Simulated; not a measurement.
# RbSbSe2, r2SCAN: a self-consistent calculation at fixed positions

Program: an electronic-structure code (development build), plane waves with its own PAW datasets. The cell is a known structure type with other elements put in, at an estimated volume, with no exact symmetry. It was generated, and needn't be a real material.

## Input

Lengths are in Å, energies in eV and positions fractional. Keys for the starting density, mixing and convergence are left out.

```yaml
crystal:
  lattice:
    - [4.2235188, -0.10709805, -0.02821961]
    - [-2.20450869, 3.73284925, 0.07496104]
    - [-2.19347336, 1.40646293, 7.81273971]
  atoms:
    - { symbol: Rb, position: [0.53791, 0.50695, 0.501642] }
    - { symbol: Sb, position: [0.968518, 0.957552, 0.004109] }
    - { symbol: Se, position: [0.204898, 0.784071, 0.689642] }
    - { symbol: Se, position: [0.822147, 0.332367, 0.250672] }
kpoints:
  mp_grid: { grid: [5, 5, 3], shift: [0.0, 0.5, 0.0] }
magnetization:
  spin_polarized: false
scf:
  occupations: { method: methfessel_paxton, width: 0.1595 }
  lower_state_search: "off"
hamiltonian:
  pseudopotentials: { kind: paw }
  xc: r2scan
basis:
  ecutwfc: 500
```

## Result

- Free energy: -20733.3595 eV per cell, -5183.3399 eV per atom (its zero depends on the PAW datasets)
- Energy extrapolated to zero smearing: -20733.3595 eV per cell
- Valence electrons: 56
- k-points at the start of the run: 38
- Spin: not polarised

Electrons near each atom are the smooth valence density's integral over a sphere (radii in Å: Rb 1.40, Sb 1.40, Se 1.40). The spheres may overlap, only waves up to 11 Å⁻¹ are summed, and the values aren't ionic charges.

| Atom | Electrons |
|---|---|
| Rb 1 | 7.66 |
| Sb 2 | 12.66 |
| Se 3 | 14.96 |
| Se 4 | 14.93 |

Long-wave Fourier components of the smooth valence density, as the integral over the cell of the density times exp(-iG·r), in electrons:

| h k l | d, Å | Re | Im |
|---|---|---|---|
| 0 0 1 | 7.775 | 0.06 | -1.24 |
| 0 0 2 | 3.887 | -5.92 | -9.22 |
| 1 -1 -1 | 3.710 | 4.38 | 0.52 |
| 0 1 0 | 3.612 | 1.06 | 4.12 |
| 1 0 0 | 3.544 | 13.4 | 2.31 |
| 0 1 1 | 3.537 | -7.65 | 6.09 |
| 1 -1 0 | 3.535 | -7.76 | -8.13 |
| 1 0 -1 | 3.419 | -8.18 | 7.25 |
| 1 -1 -2 | 3.188 | 35.9 | -3.05 |
| 0 1 -1 | 3.064 | 31.6 | -9.27 |
| 1 0 1 | 3.060 | 31.5 | 2.45 |
| 0 1 2 | 2.933 | 15.3 | 2.15 |
| 1 -1 1 | 2.881 | 12.0 | 3.79 |
| 1 0 -2 | 2.833 | 4.58 | 2.78 |

This state isn't known to be the ground state.
